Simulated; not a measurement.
# Pb2Se2, PBE: a self-consistent calculation at fixed positions

Program: an electronic-structure code (development build), plane waves with its own PAW datasets. The cell is strained, with displaced atoms. It was generated, and needn't be a real material.

## Input

Lengths are in Å, energies in eV and positions fractional. Keys for the starting density, mixing and convergence are left out.

```yaml
crystal:
  lattice:
    - [-3.012066, 6.09601, 3.242344]
    - [2.88719, -0.027906, 3.17328]
    - [2.931856, 3.044185, -0.072571]
  atoms:
    - { symbol: Pb, position: [0.001322, 0.992812, 0.000746] }
    - { symbol: Pb, position: [0.497755, 0.477682, 0.004974] }
    - { symbol: Se, position: [0.251385, 0.767638, 0.481487] }
    - { symbol: Se, position: [0.740688, 0.228688, 0.537386] }
kpoints:
  mp_grid: { grid: [3, 5, 5], shift: [0.5, 0.0, 0.5] }
magnetization:
  spin_polarized: false
scf:
  occupations: { method: fermi_dirac }
  lower_state_search: "off"
hamiltonian:
  pseudopotentials: { kind: paw }
  xc: pbe
basis:
  ecutwfc: 420
```

## Result

- Free energy: -34752.9652 eV per cell, -8688.2413 eV per atom (its zero depends on the PAW datasets)
- Energy extrapolated to zero smearing: -34752.9639 eV per cell
- Valence electrons: 60
- k-points at the start of the run: 38
- Spin: not polarised

Electrons near each atom are the smooth valence density's integral over a sphere (radii in Å: Pb 1.40, Se 1.40). The spheres may overlap, only waves up to 11 Å⁻¹ are summed, and the values aren't ionic charges.

| Atom | Electrons |
|---|---|
| Pb 1 | 11.86 |
| Pb 2 | 11.90 |
| Se 3 | 15.00 |
| Se 4 | 15.00 |

Long-wave Fourier components of the smooth valence density, as its integral over the cell times exp(-iG·r), in electrons:

| h k l | d, Å | Re | Im |
|---|---|---|---|
| 1 0 0 | 7.151 | -1.01 | -0.29 |
| 0 1 0 | 3.811 | 3.13 | -0.82 |
| 1 0 1 | 3.703 | -3.50 | 0.16 |
| 0 0 1 | 3.588 | -6.34 | 1.09 |
| 2 0 0 | 3.575 | -6.67 | -1.09 |
| 0 1 1 | 3.544 | 1.32 | -0.64 |
| 1 -1 0 | 3.521 | -6.73 | -1.86 |
| 1 1 1 | 3.479 | -6.81 | 1.86 |
| 1 1 0 | 3.225 | 38.4 | 2.34 |
| 2 0 1 | 3.053 | 37.1 | -0.39 |
| 1 -1 -1 | 2.939 | 35.9 | 0.55 |
| 1 0 -1 | 2.868 | 4.37 | 0.02 |
| 2 1 1 | 2.832 | 0.35 | -0.79 |
| 2 -1 0 | 2.757 | -1.11 | 0.29 |

This state isn't known to be the ground state.
